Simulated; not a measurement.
# Yb2H4, r2SCAN: a self-consistent calculation at fixed positions

Program: an electronic-structure code (development build), plane waves with its own PAW datasets. The cell is a known structure type with other elements put in, at an estimated volume. It was generated, and needn't be a real material.

## Input

Lengths are in Å, energies in eV and positions fractional. Keys for the starting density, mixing and convergence are left out.

```yaml
crystal:
  lattice:
    - [-1.989852, 3.245636, 3.256046]
    - [3.979704, 0.0, 0.0]
    - [1.989852, 3.245636, -3.256046]
  atoms:
    - { symbol: Yb, position: [0.302, 0.052, 0.198] }
    - { symbol: Yb, position: [0.698, 0.948, 0.802] }
    - { symbol: H, position: [0.274, 0.335, 0.604] }
    - { symbol: H, position: [0.896, 0.335, 0.226] }
    - { symbol: H, position: [0.726, 0.665, 0.396] }
    - { symbol: H, position: [0.104, 0.665, 0.774] }
kpoints:
  mp_grid: { grid: [4, 5, 4], shift: [0.0, 0.0, 0.0] }
magnetization:
  spin_polarized: false
scf:
  occupations: { method: fermi_dirac, width: 0.0551 }
  lower_state_search: standard
hamiltonian:
  pseudopotentials: { kind: paw }
  xc: r2scan
basis:
  ecutwfc: 500
```

## Result

- Free energy: -27674.6152 eV per cell, -4612.4359 eV per atom (its zero depends on the PAW datasets)
- Energy extrapolated to zero smearing: -27674.6095 eV per cell
- Valence electrons: 52
- k-points at the start of the run: 27
- Spin: not polarised

Electrons near each atom are the smooth valence density's integral over a sphere (radii in Å: Yb 1.40, H 0.66). The spheres may overlap, only waves up to 11 Å⁻¹ are summed, and the values aren't ionic charges.

| Atom | Electrons |
|---|---|
| Yb 1 | 21.97 |
| Yb 2 | 21.97 |
| H 3 | 0.57 |
| H 4 | 0.57 |
| H 5 | 0.57 |
| H 6 | 0.57 |

Long-wave Fourier components of the smooth valence density, as the integral over the cell of the density times exp(-iG·r), in electrons:

| h k l | d, Å | Re | Im |
|---|---|---|---|
| 0 0 1 | 4.597 | 11.6 | 0.00 |
| 1 0 0 | 4.597 | -11.6 | 0.00 |
| 0 1 0 | 3.396 | 31.6 | 0.00 |
| 1 -1 -1 | 3.396 | 31.5 | 0.00 |
| 1 0 -1 | 3.256 | 25.7 | 0.00 |
| 1 0 1 | 3.246 | -32.1 | 0.00 |
| 0 1 -1 | 2.349 | 17.7 | 0.00 |
| 1 1 0 | 2.349 | -17.7 | 0.00 |
| 1 -1 -2 | 2.349 | 17.7 | 0.00 |
| 2 -1 -1 | 2.349 | -17.7 | 0.00 |
| 0 1 2 | 2.346 | -27.3 | 0.00 |
| 1 -1 1 | 2.346 | -27.3 | 0.00 |
| 1 1 1 | 2.346 | -27.3 | 0.00 |
| 2 -1 0 | 2.346 | -27.3 | 0.00 |

This state isn't known to be the ground state.
